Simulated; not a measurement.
# CuEr, PBE: a self-consistent calculation at fixed positions

Program: an electronic-structure code (development build), plane waves with its own PAW datasets. The cell matches entry 1524956 of the Crystallography Open Database, at 1.007 times its volume per atom.

## Input

Lengths are in Å, energies in eV and positions fractional. Keys for the starting density, mixing and convergence are left out.

```yaml
crystal:
  lattice:
    - [3.43272203, 0.0, 0.0]
    - [0.0, 3.43272203, 0.0]
    - [0.0, 0.0, 3.43272203]
  atoms:
    - { symbol: Cu, position: [0.0, 0.0, 0.0], spin: 1.0 }
    - { symbol: Er, position: [0.5, 0.5, 0.5], spin: -3.0 }
kpoints:
  mp_grid: { grid: [5, 5, 5], shift: [0.0, 0.0, 0.0] }
magnetization:
  spin_polarized: true
scf:
  occupations: { method: fermi_dirac }
hamiltonian:
  pseudopotentials: { kind: paw }
  xc: pbe
basis:
  ecutwfc: 420
```

## Result

- Free energy: -18712.9268 eV per cell, -9356.4634 eV per atom (its zero depends on the PAW datasets)
- Energy extrapolated to zero smearing: -18712.8598 eV per cell
- Valence electrons: 41
- k-points at the start of the run: 63 (the crystal's symmetry wasn't imposed)
- Spin: collinear
- Total spin moment of the cell: about -2.5 μB

Electrons near each atom are the smooth valence density's integral over a sphere (radii in Å: Cu 1.40, Er 1.40). The spheres may overlap, only waves up to 11 Å⁻¹ are summed, and the values aren't ionic charges. The spin moments are the program's own, from other spheres that don't overlap.

| Atom | Electrons | Spin moment, μB |
|---|---|---|
| Cu 1 | 18.51 | 0.01 |
| Er 2 | 19.94 | -2.56 |

Long-wave Fourier components of the smooth valence density, as its integral over the cell times exp(-iG·r), in electrons:

| h k l | d, Å | Re | Im |
|---|---|---|---|
| 0 0 1 | 3.433 | -0.24 | 0.00 |
| 0 1 0 | 3.433 | -0.24 | 0.00 |
| 1 0 0 | 3.433 | -0.24 | 0.00 |
| 0 1 1 | 2.427 | 25.3 | 0.00 |
| 0 1 -1 | 2.427 | 25.3 | 0.00 |
| 1 0 1 | 2.427 | 25.3 | 0.00 |
| 1 0 -1 | 2.427 | 25.3 | 0.00 |
| 1 1 0 | 2.427 | 25.3 | 0.00 |
| 1 -1 0 | 2.427 | 25.3 | 0.00 |
| 1 1 1 | 1.982 | 1.04 | 0.00 |
| 1 1 -1 | 1.982 | 1.04 | 0.00 |
| 1 -1 1 | 1.982 | 1.04 | 0.00 |
| 1 -1 -1 | 1.982 | 1.04 | 0.00 |
| 0 0 2 | 1.716 | 18.2 | 0.00 |

This state isn't known to be the ground state. An open f shell has many self-consistent states, and a run often ends in a higher one.
